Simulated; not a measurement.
# CdNa4P2, a composed functional: a self-consistent calculation at fixed positions

Program: an electronic-structure code (development build), plane waves with its own PAW datasets. The cell is a known structure type with other elements put in, at an estimated volume, with no exact symmetry. It was generated, and needn't be a real material.

## Input

Lengths are in Å, energies in eV and positions fractional. Keys for the starting density, mixing and convergence are left out.

```yaml
crystal:
  lattice:
    - [2.81857474, 5.02039029, -0.16843086]
    - [-2.91349797, 5.07519459, -0.08631175]
    - [-3.01187469, 1.4771331, 9.15714212]
  atoms:
    - { symbol: Cd, position: [0.990645, 0.992401, 0.005953] }
    - { symbol: Na, position: [0.348695, 0.222358, 0.180323] }
    - { symbol: Na, position: [0.610024, 0.791001, 0.826517] }
    - { symbol: P, position: [0.107077, 0.799885, 0.258225] }
    - { symbol: P, position: [0.931386, 0.192665, 0.734548] }
    - { symbol: Na, position: [0.227422, 0.565075, 0.619699] }
    - { symbol: Na, position: [0.807341, 0.391407, 0.377678] }
kpoints:
  mp_grid: { grid: [4, 4, 2], shift: [0.5, 0.0, 0.0] }
magnetization:
  spin_polarized: false
scf:
  occupations: { method: fermi_dirac, width: 0.0214 }
  lower_state_search: "off"
hamiltonian:
  pseudopotentials: { kind: paw }
  xc:
    exchange: { pbe: { weight: 1.0, kappa: 0.73, mu: 0.1811 } }
    correlation: { pbe: { weight: 1.0, beta: 0.0774 } }
basis:
  ecutwfc: 420
```

## Result

- Free energy: -15635.8106 eV per cell, -2233.6872 eV per atom (its zero depends on the PAW datasets)
- Energy extrapolated to zero smearing: -15635.8106 eV per cell
- Valence electrons: 66
- k-points at the start of the run: 16
- Spin: not polarised

Electrons near each atom are the smooth valence density's integral over a sphere (radii in Å: Cd 1.40, Na 1.40, P 1.39). The spheres may overlap, only waves up to 11 Å⁻¹ are summed, and the values aren't ionic charges.

| Atom | Electrons |
|---|---|
| Cd 1 | 18.85 |
| Na 2 | 8.14 |
| Na 3 | 8.13 |
| P 4 | 4.31 |
| P 5 | 4.17 |
| Na 6 | 8.12 |
| Na 7 | 8.12 |

Long-wave Fourier components of the smooth valence density, as its integral over the cell times exp(-iG·r), in electrons:

| h k l | d, Å | Re | Im |
|---|---|---|---|
| 0 0 1 | 9.147 | 13.5 | -0.95 |
| 1 1 0 | 5.005 | 13.9 | 0.21 |
| 0 1 1 | 4.943 | 15.7 | 1.82 |
| 1 0 0 | 4.819 | 16.3 | -1.51 |
| 1 0 -1 | 4.723 | 12.3 | 3.44 |
| 0 1 0 | 4.718 | 9.36 | -1.04 |
| 1 1 1 | 4.656 | 8.49 | 0.43 |
| 0 0 2 | 4.573 | 1.02 | -1.15 |
| 1 1 -1 | 4.165 | 5.90 | 1.58 |
| 0 1 2 | 4.054 | 6.68 | 1.56 |
| 1 0 1 | 3.916 | 5.47 | -1.60 |
| 1 0 -2 | 3.767 | 38.2 | 3.55 |
| 0 1 -1 | 3.706 | 37.7 | 2.79 |
| 1 1 2 | 3.622 | 37.5 | 1.88 |

This state isn't known to be the ground state.
